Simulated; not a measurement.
# Rb2H2, r2SCAN50: a self-consistent calculation at fixed positions

Program: an electronic-structure code (development build), plane waves with its own PAW datasets. The cell is strained, with displaced atoms. It was generated, and needn't be a real material.

## Input

Lengths are in Å, energies in eV and positions fractional. Keys for the starting density, mixing and convergence are left out.

```yaml
crystal:
  lattice:
    - [-2.975801, -0.139878, 2.955865]
    - [3.017735, 0.063791, 2.997799]
    - [0.203669, 6.013371, -0.076088]
  atoms:
    - { symbol: Rb, position: [0.081128, 0.00293, 0.996739] }
    - { symbol: Rb, position: [0.492869, 0.559356, 0.482843] }
    - { symbol: H, position: [0.049495, 0.057649, 0.550503] }
    - { symbol: H, position: [0.526119, 0.517378, 0.047222] }
kpoints:
  mp_grid: { grid: [3, 3, 2], shift: [0, 0, 0] }
magnetization:
  spin_polarized: false
scf:
  occupations: { method: fermi_dirac, width: 0.0271 }
hamiltonian:
  pseudopotentials: { kind: paw }
  xc: r2scan50
basis:
  ecutwfc: 500
```

## Result

The hybrid ran on the mesh above. Its free energy and density were then corrected to a 4×4×3 mesh, by adding the change that an r2SCAN run showed between the two meshes.

- Free energy: -6587.7046 eV per cell, -1646.9262 eV per atom (its zero depends on the PAW datasets)
- Valence electrons: 20
- k-points at the start of the run: 10
- Spin: not polarised

Electrons near each atom are the smooth valence density's integral over a sphere (radii in Å: Rb 1.40, H 0.66). The spheres may overlap, only waves up to 11 Å⁻¹ are summed, and the values aren't ionic charges.

| Atom | Electrons |
|---|---|
| Rb 1 | 7.47 |
| Rb 2 | 7.47 |
| H 3 | 0.61 |
| H 4 | 0.61 |

Long-wave Fourier components of the smooth valence density, as the integral over the cell of the density times exp(-iG·r), in electrons:

| h k l | d, Å | Re | Im |
|---|---|---|---|
| 0 0 1 | 6.001 | 0.05 | -0.59 |
| 0 1 0 | 4.252 | 0.33 | 1.75 |
| 1 0 0 | 4.187 | -0.77 | -3.22 |
| 1 0 -1 | 3.546 | 7.37 | -2.98 |
| 0 1 1 | 3.519 | 8.12 | -0.30 |
| 0 1 -1 | 3.422 | 7.24 | -2.56 |
| 1 0 1 | 3.332 | 7.24 | -0.55 |
| 0 0 2 | 3.001 | 9.75 | 0.05 |
| 1 -1 0 | 2.991 | 9.26 | -0.27 |
| 1 1 0 | 2.976 | 9.04 | -4.21 |
| 1 -1 -1 | 2.753 | -0.26 | -3.04 |
| 1 1 -1 | 2.694 | -0.13 | -0.06 |
| 1 1 1 | 2.639 | -0.14 | -0.72 |
| 1 -1 1 | 2.607 | 0.07 | -3.32 |

This state isn't known to be the ground state.
